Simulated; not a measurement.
# I2Zn2O8H2, a composed functional: a self-consistent calculation at fixed positions

Program: an electronic-structure code (development build), plane waves with its own PAW datasets. The cell is a slab in vacuum. It was generated, and needn't be a real material.

## Input

Lengths are in Å, energies in eV and positions fractional. Keys for the starting density, mixing and convergence are left out.

```yaml
crystal:
  lattice:
    - [8.704374, 0.0, 0.0]
    - [-1.214517, 4.561293, 0.0]
    - [0.0, 0.0, 20.04960109]
  atoms:
    - { symbol: I, position: [0.818929, 0.042921, 0.4826897] }
    - { symbol: I, position: [0.200003, 0.729893, 0.4256663] }
    - { symbol: Zn, position: [0.226389, 0.255152, 0.56025906] }
    - { symbol: Zn, position: [0.51507, 0.394268, 0.44561719] }
    - { symbol: O, position: [0.698841, 0.795778, 0.42394859] }
    - { symbol: O, position: [0.317536, 0.588888, 0.48168742] }
    - { symbol: O, position: [0.677155, 0.202107, 0.50967365] }
    - { symbol: O, position: [0.108229, 0.918668, 0.48320963] }
    - { symbol: O, position: [0.668099, 0.734936, 0.51666744] }
    - { symbol: O, position: [0.103385, 0.459102, 0.48506223] }
    - { symbol: O, position: [0.435807, 0.180394, 0.541208] }
    - { symbol: O, position: [0.007385, 0.985211, 0.56945291] }
    - { symbol: H, position: [0.51419, 0.129527, 0.57605142] }
    - { symbol: H, position: [0.934382, 0.824418, 0.54201905] }
kpoints:
  mp_grid: { grid: [2, 4, 1], shift: [0.5, 0.0, 0.0] }
magnetization:
  spin_polarized: false
scf:
  occupations: { method: gaussian, width: 0.0273 }
  lower_state_search: "off"
hamiltonian:
  pseudopotentials: { kind: paw }
  xc:
    exchange: { pbe: { weight: 1.0, kappa: 0.856, mu: 0.1163 } }
    correlation: lyp
efield:
  axis: 3
  dipole_correction: true
  amplitude: -0.189
basis:
  ecutwfc: 420
```

## Result

- Free energy: -25850.0776 eV per cell, -1846.4341 eV per atom (its zero depends on the PAW datasets)
- Energy extrapolated to zero smearing: -25850.0730 eV per cell
- Valence electrons: 108
- k-points at the start of the run: 4
- Spin: not polarised

Electrons near each atom are the smooth valence density's integral over a sphere (radii in Å: I 1.40, Zn 1.40, O 0.95, H 0.66). The spheres may overlap, only waves up to 11 Å⁻¹ are summed, and the values aren't ionic charges.

| Atom | Electrons |
|---|---|
| I 1 | 16.54 |
| I 2 | 16.47 |
| Zn 3 | 11.23 |
| Zn 4 | 10.93 |
| O 5 | 5.72 |
| O 6 | 5.77 |
| O 7 | 5.85 |
| O 8 | 5.78 |
| O 9 | 5.66 |
| O 10 | 5.78 |
| O 11 | 5.70 |
| O 12 | 5.72 |
| H 13 | 0.85 |
| H 14 | 0.96 |

Long-wave Fourier components of the smooth valence density, as its integral over the cell times exp(-iG·r), in electrons:

| h k l | d, Å | Re | Im |
|---|---|---|---|
| 0 0 1 | 20.050 | -102 | -7.70 |
| 0 0 2 | 10.025 | 84.7 | 13.4 |
| 1 0 0 | 8.411 | 1.62 | -9.33 |
| 1 0 1 | 7.756 | -1.12 | 9.86 |
| 1 0 -1 | 7.756 | -1.71 | 5.42 |
| 0 0 3 | 6.683 | -61.1 | -15.8 |
| 1 0 2 | 6.444 | 0.09 | -6.88 |
| 1 0 -2 | 6.444 | 1.78 | 0.73 |
| 1 0 3 | 5.233 | 1.18 | 1.21 |
| 1 0 -3 | 5.233 | -2.18 | -7.38 |
| 0 0 4 | 5.012 | 36.2 | 15.1 |
| 0 1 0 | 4.561 | 8.74 | -1.35 |
| 1 -1 0 | 4.527 | 13.5 | 6.99 |
| 0 1 1 | 4.448 | 2.15 | 7.02 |

This state isn't known to be the ground state.
